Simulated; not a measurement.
# OSi2, a composed functional: a self-consistent calculation at fixed positions

Program: an electronic-structure code (development build), plane waves with its own PAW datasets. The cell is a known structure type with other elements put in, at an estimated volume. It was generated, and needn't be a real material.

## Input

Lengths are in Å, energies in eV and positions fractional. Keys for the starting density, mixing and convergence are left out.

```yaml
crystal:
  lattice:
    - [3.305732, 0.0, 0.0]
    - [-1.652866, 2.86285, 0.0]
    - [0.0, 0.0, 3.573298]
  atoms:
    - { symbol: O, position: [0.0, 0.0, 0.0] }
    - { symbol: Si, position: [0.3333, 0.6667, 0.5] }
    - { symbol: Si, position: [0.6666, 0.3333, 0.5] }
kpoints:
  mp_grid: { grid: [6, 6, 5], shift: [0.0, 0.0, 0.5] }
magnetization:
  spin_polarized: false
scf:
  occupations: { method: fermi_dirac }
  lower_state_search: "off"
hamiltonian:
  pseudopotentials: { kind: paw }
  xc: { exchange: r2scan, correlation: pbe }
basis:
  ecutwfc: 500
```

## Result

- Free energy: -1838.7188 eV per cell, -612.9063 eV per atom (its zero depends on the PAW datasets)
- Energy extrapolated to zero smearing: -1838.7104 eV per cell
- Valence electrons: 14
- k-points at the start of the run: 39
- Spin: not polarised

Electrons near each atom are the smooth valence density's integral over a sphere (radii in Å: O 0.95, Si 1.40). The spheres may overlap, only waves up to 11 Å⁻¹ are summed, and the values aren't ionic charges.

| Atom | Electrons |
|---|---|
| O 1 | 5.50 |
| Si 2 | 4.64 |
| Si 3 | 4.64 |

Long-wave Fourier components of the smooth valence density, as its integral over the cell times exp(-iG·r), in electrons:

| h k l | d, Å | Re | Im |
|---|---|---|---|
| 0 0 1 | 3.573 | 1.38 | 0.00 |
| 0 1 0 | 2.863 | 3.37 | 0.00 |
| 1 0 0 | 2.863 | 3.37 | 0.00 |
| 1 -1 0 | 2.863 | 3.37 | 0.00 |
| 0 1 1 | 2.234 | 3.87 | 0.00 |
| 0 1 -1 | 2.234 | 3.87 | 0.00 |
| 1 0 1 | 2.234 | 3.87 | 0.00 |
| 1 0 -1 | 2.234 | 3.87 | 0.00 |
| 1 -1 1 | 2.234 | 3.87 | 0.00 |
| 1 -1 -1 | 2.234 | 3.87 | 0.00 |
| 0 0 2 | 1.787 | 3.05 | 0.00 |
| 1 1 0 | 1.653 | 1.43 | 0.00 |
| 1 -2 0 | 1.653 | 1.43 | 0.00 |
| 2 -1 0 | 1.653 | 1.43 | 0.00 |

This state isn't known to be the ground state.
